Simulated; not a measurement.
# Sn2ZnNa6, PBE with spin-orbit coupling: a self-consistent calculation at fixed positions

Program: an electronic-structure code (development build), plane waves with its own PAW datasets. The cell is strained, with displaced atoms. It was generated, and needn't be a real material.

## Input

Lengths are in Å, energies in eV and positions fractional. Keys for the starting density, mixing and convergence are left out.

```yaml
crystal:
  lattice:
    - [0.001556, 5.459137, 0.026285]
    - [4.929841, -2.728136, -0.017359]
    - [1.287528, -0.043924, -9.07753]
  atoms:
    - { symbol: Sn, position: [0.143391, 0.303168, 0.761782] }
    - { symbol: Sn, position: [0.96074, 0.747403, 0.240352] }
    - { symbol: Zn, position: [0.029643, 0.030374, 0.980273] }
    - { symbol: Na, position: [0.434913, 0.93923, 0.698465] }
    - { symbol: Na, position: [0.480019, 0.110379, 0.24147] }
    - { symbol: Na, position: [0.335183, 0.641873, 0.091844] }
    - { symbol: Na, position: [0.670427, 0.393133, 0.910456] }
    - { symbol: Na, position: [0.184571, 0.391566, 0.399446] }
    - { symbol: Na, position: [0.773152, 0.61451, 0.567598] }
kpoints:
  mp_grid: { grid: [4, 4, 2], shift: [0.5, 0.0, 0.5] }
magnetization:
  noncollinear: true
  spin_orbit: true
scf:
  occupations: { method: fermi_dirac }
hamiltonian:
  pseudopotentials: { kind: paw_fr }
  xc: pbe
basis:
  ecutwfc: 420
```

## Result

- Free energy: -24290.4627 eV per cell, -2698.9403 eV per atom (its zero depends on the PAW datasets)
- Energy extrapolated to zero smearing: -24290.4494 eV per cell
- Valence electrons: 94
- k-points at the start of the run: 16
- Spin: spinor wavefunctions, with every site's spin moment under 0.01 μB

Electrons near each atom are the smooth valence density's integral over a sphere (radii in Å: Sn 1.40, Zn 1.40, Na 1.40). The spheres may overlap, only waves up to 11 Å⁻¹ are summed, and the values aren't ionic charges.

| Atom | Electrons |
|---|---|
| Sn 1 | 12.42 |
| Sn 2 | 12.36 |
| Zn 3 | 11.40 |
| Na 4 | 8.26 |
| Na 5 | 8.40 |
| Na 6 | 8.33 |
| Na 7 | 8.30 |
| Na 8 | 8.27 |
| Na 9 | 8.25 |

Long-wave Fourier components of the smooth valence density, as its integral over the cell times exp(-iG·r), in electrons:

| h k l | d, Å | Re | Im |
|---|---|---|---|
| 0 0 1 | 9.076 | 10.6 | -0.67 |
| 0 1 0 | 4.881 | -3.46 | -1.93 |
| 1 0 0 | 4.769 | 9.73 | -11.3 |
| 1 -1 0 | 4.761 | 8.06 | -6.64 |
| 0 1 1 | 4.577 | 23.3 | -3.65 |
| 0 0 2 | 4.538 | -11.9 | -1.17 |
| 1 -1 -1 | 4.357 | 13.8 | -4.36 |
| 1 0 1 | 4.331 | 1.72 | -5.21 |
| 1 0 -1 | 4.120 | 4.07 | 0.31 |
| 1 -1 1 | 4.088 | -5.65 | 3.04 |
| 0 1 -1 | 4.066 | -5.48 | -2.16 |
| 0 1 2 | 3.586 | 12.6 | -2.72 |
| 1 -1 -2 | 3.420 | 15.2 | -3.19 |
| 1 0 2 | 3.392 | 5.17 | 17.7 |

This state isn't known to be the ground state.
